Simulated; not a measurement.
# Cs4Fe4O12, PBE +U: a self-consistent calculation at fixed positions

Program: an electronic-structure code (development build), plane waves with its own PAW datasets. The cell is a known structure type with other elements put in, at an estimated volume. It was generated, and needn't be a real material.

## Input

Lengths are in Å, energies in eV and positions fractional. Keys for the starting density, mixing and convergence are left out.

```yaml
crystal:
  lattice:
    - [1.83830317, 3.18403813, 0.0]
    - [5.51490952, -3.18403813, 0.0]
    - [0.0, 0.0, 13.45436698]
  atoms:
    - { symbol: Cs, position: [0.0, 0.0, 0.0] }
    - { symbol: Cs, position: [0.5, 0.5, 0.0] }
    - { symbol: Cs, position: [0.0, 0.0, 0.5] }
    - { symbol: Cs, position: [0.5, 0.5, 0.5] }
    - { symbol: Fe, position: [0.0, 0.66667, 0.25], spin: 4.0 }
    - { symbol: Fe, position: [0.5, 0.16667, 0.25], spin: -4.0 }
    - { symbol: Fe, position: [0.0, 0.33333, 0.75], spin: 4.0 }
    - { symbol: Fe, position: [0.5, 0.83333, 0.75], spin: -4.0 }
    - { symbol: O, position: [0.0, 0.66667, 0.085] }
    - { symbol: O, position: [0.5, 0.16667, 0.085] }
    - { symbol: O, position: [0.0, 0.33333, 0.585] }
    - { symbol: O, position: [0.5, 0.83333, 0.585] }
    - { symbol: O, position: [0.0, 0.66667, 0.415] }
    - { symbol: O, position: [0.5, 0.16667, 0.415] }
    - { symbol: O, position: [0.0, 0.33333, 0.915] }
    - { symbol: O, position: [0.5, 0.83333, 0.915] }
    - { symbol: O, position: [0.0, 0.0, 0.25] }
    - { symbol: O, position: [0.5, 0.5, 0.25] }
    - { symbol: O, position: [0.0, 0.0, 0.75] }
    - { symbol: O, position: [0.5, 0.5, 0.75] }
kpoints:
  mp_grid: { grid: [5, 3, 2], shift: [0.0, 0.5, 0.0] }
magnetization:
  spin_polarized: true
scf:
  occupations: { method: methfessel_paxton, width: 0.028 }
hamiltonian:
  pseudopotentials: { kind: paw }
  xc: pbe
  hubbard:
    projectors: all-electron-ortho-atomic
    sites: [{ species: Fe, l: d, u: 6.69, j: 0.93 }]
basis:
  ecutwfc: 420
```

## Result

- Free energy: -47377.4646 eV per cell, -2368.8732 eV per atom (its zero depends on the PAW datasets)
- Energy extrapolated to zero smearing: -47377.4645 eV per cell
- Valence electrons: 172
- k-points at the start of the run: 16 (the crystal's symmetry wasn't imposed)
- Spin: collinear
- Total spin moment of the cell: about 0.0 μB

Electrons near each atom are the smooth valence density's integral over a sphere (radii in Å: Cs 1.40, Fe 1.40, O 0.95). The spheres may overlap, only waves up to 11 Å⁻¹ are summed, and the values aren't ionic charges. The spin moments are the program's own, from other spheres that don't overlap.

| Atom | Electrons | Spin moment, μB |
|---|---|---|
| Cs 1 | 6.82 | 0.08 |
| Cs 2 | 6.81 | -0.03 |
| Cs 3 | 6.81 | 0.03 |
| Cs 4 | 6.82 | -0.08 |
| Fe 5 | 14.88 | 3.92 |
| Fe 6 | 14.88 | -3.92 |
| Fe 7 | 14.88 | 3.92 |
| Fe 8 | 14.88 | -3.92 |
| O 9 | 5.50 | -0.34 |
| O 10 | 5.50 | 0.43 |
| O 11 | 5.50 | -0.43 |
| O 12 | 5.50 | 0.34 |
| O 13 | 5.50 | -0.43 |
| O 14 | 5.50 | 0.34 |
| O 15 | 5.50 | -0.34 |
| O 16 | 5.50 | 0.43 |
| O 17 | 5.58 | -0.08 |
| O 18 | 5.58 | 0.08 |
| O 19 | 5.58 | -0.08 |
| O 20 | 5.58 | 0.08 |

Long-wave Fourier components of the smooth valence density, as its integral over the cell times exp(-iG·r), in electrons:

| h k l | d, Å | Re | Im |
|---|---|---|---|
| 0 0 2 | 6.727 | -30.7 | 0.00 |
| 1 0 1 | 3.547 | 0.03 | 0.00 |
| 1 0 -1 | 3.547 | 0.03 | 0.00 |
| 0 0 4 | 3.364 | 60.0 | 0.00 |
| 1 -1 0 | 3.184 | -9.06 | 0.00 |
| 0 2 0 | 3.184 | -9.07 | 0.00 |
| 1 1 0 | 3.184 | -9.06 | 0.00 |
| 1 -1 1 | 3.099 | -55.3 | 0.00 |
| 1 -1 -1 | 3.099 | 55.3 | 0.00 |
| 0 2 1 | 3.099 | -55.3 | 0.00 |
| 0 2 -1 | 3.099 | 55.3 | 0.00 |
| 1 1 1 | 3.099 | 55.3 | 0.00 |
| 1 1 -1 | 3.099 | -55.3 | 0.00 |
| 1 -1 2 | 2.878 | 6.52 | 0.00 |

A later search on this cell and these settings reached a state 2.3 meV per atom lower, so the state above isn't the ground state.
